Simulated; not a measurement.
# Ca2Tl4, RPBE: a self-consistent calculation at fixed positions

Program: an electronic-structure code (development build), plane waves with its own PAW datasets. The cell is a known structure type with other elements put in, at an estimated volume. It was generated, and needn't be a real material.

## Input

Lengths are in Å, energies in eV and positions fractional. Keys for the starting density, mixing and convergence are left out.

```yaml
crystal:
  lattice:
    - [4.558272, 0.0, 0.0]
    - [2.279136, -8.282429, 0.0]
    - [0.0, 0.0, -4.476462]
  atoms:
    - { symbol: Ca, position: [0.0974, 0.8052, 0.75] }
    - { symbol: Ca, position: [0.9026, 0.1948, 0.25] }
    - { symbol: Tl, position: [0.4342, 0.1316, 0.75] }
    - { symbol: Tl, position: [0.5658, 0.8684, 0.25] }
    - { symbol: Tl, position: [0.7449, 0.5102, 0.75] }
    - { symbol: Tl, position: [0.2551, 0.4898, 0.25] }
kpoints:
  mp_grid: { grid: [4, 2, 4], shift: [0.0, 0.0, 0.0] }
magnetization:
  spin_polarized: false
scf:
  occupations: { method: gaussian, width: 0.0541 }
  lower_state_search: "off"
hamiltonian:
  pseudopotentials: { kind: paw }
  xc: rpbe
basis:
  ecutwfc: 420
```

## Result

- Free energy: -49479.6167 eV per cell, -8246.6028 eV per atom (its zero depends on the PAW datasets)
- Energy extrapolated to zero smearing: -49479.6152 eV per cell
- Valence electrons: 72
- k-points at the start of the run: 18
- Spin: not polarised

Electrons near each atom are the smooth valence density's integral over a sphere (radii in Å: Ca 1.40, Tl 1.40). The spheres may overlap, only waves up to 11 Å⁻¹ are summed, and the values aren't ionic charges.

| Atom | Electrons |
|---|---|
| Ca 1 | 8.41 |
| Ca 2 | 8.41 |
| Tl 3 | 11.35 |
| Tl 4 | 11.35 |
| Tl 5 | 11.30 |
| Tl 6 | 11.30 |

Long-wave Fourier components of the smooth valence density, as its integral over the cell times exp(-iG·r), in electrons:

| h k l | d, Å | Re | Im |
|---|---|---|---|
| 0 1 0 | 8.282 | -1.46 | 0.00 |
| 1 0 0 | 4.395 | -6.19 | 0.00 |
| 1 1 0 | 4.395 | -6.16 | 0.00 |
| 0 2 0 | 4.141 | 5.78 | 0.00 |
| 0 1 1 | 3.938 | -0.83 | 0.00 |
| 0 1 -1 | 3.938 | 0.83 | 0.00 |
| 1 2 0 | 3.515 | -6.90 | 0.00 |
| 1 -1 0 | 3.515 | -6.91 | 0.00 |
| 1 0 1 | 3.136 | -2.03 | 0.00 |
| 1 0 -1 | 3.136 | 2.03 | 0.00 |
| 1 1 1 | 3.136 | 2.05 | 0.00 |
| 1 1 -1 | 3.136 | -2.05 | 0.00 |
| 0 2 1 | 3.040 | 8.52 | 0.00 |
| 0 2 -1 | 3.040 | -8.52 | 0.00 |

This state isn't known to be the ground state.
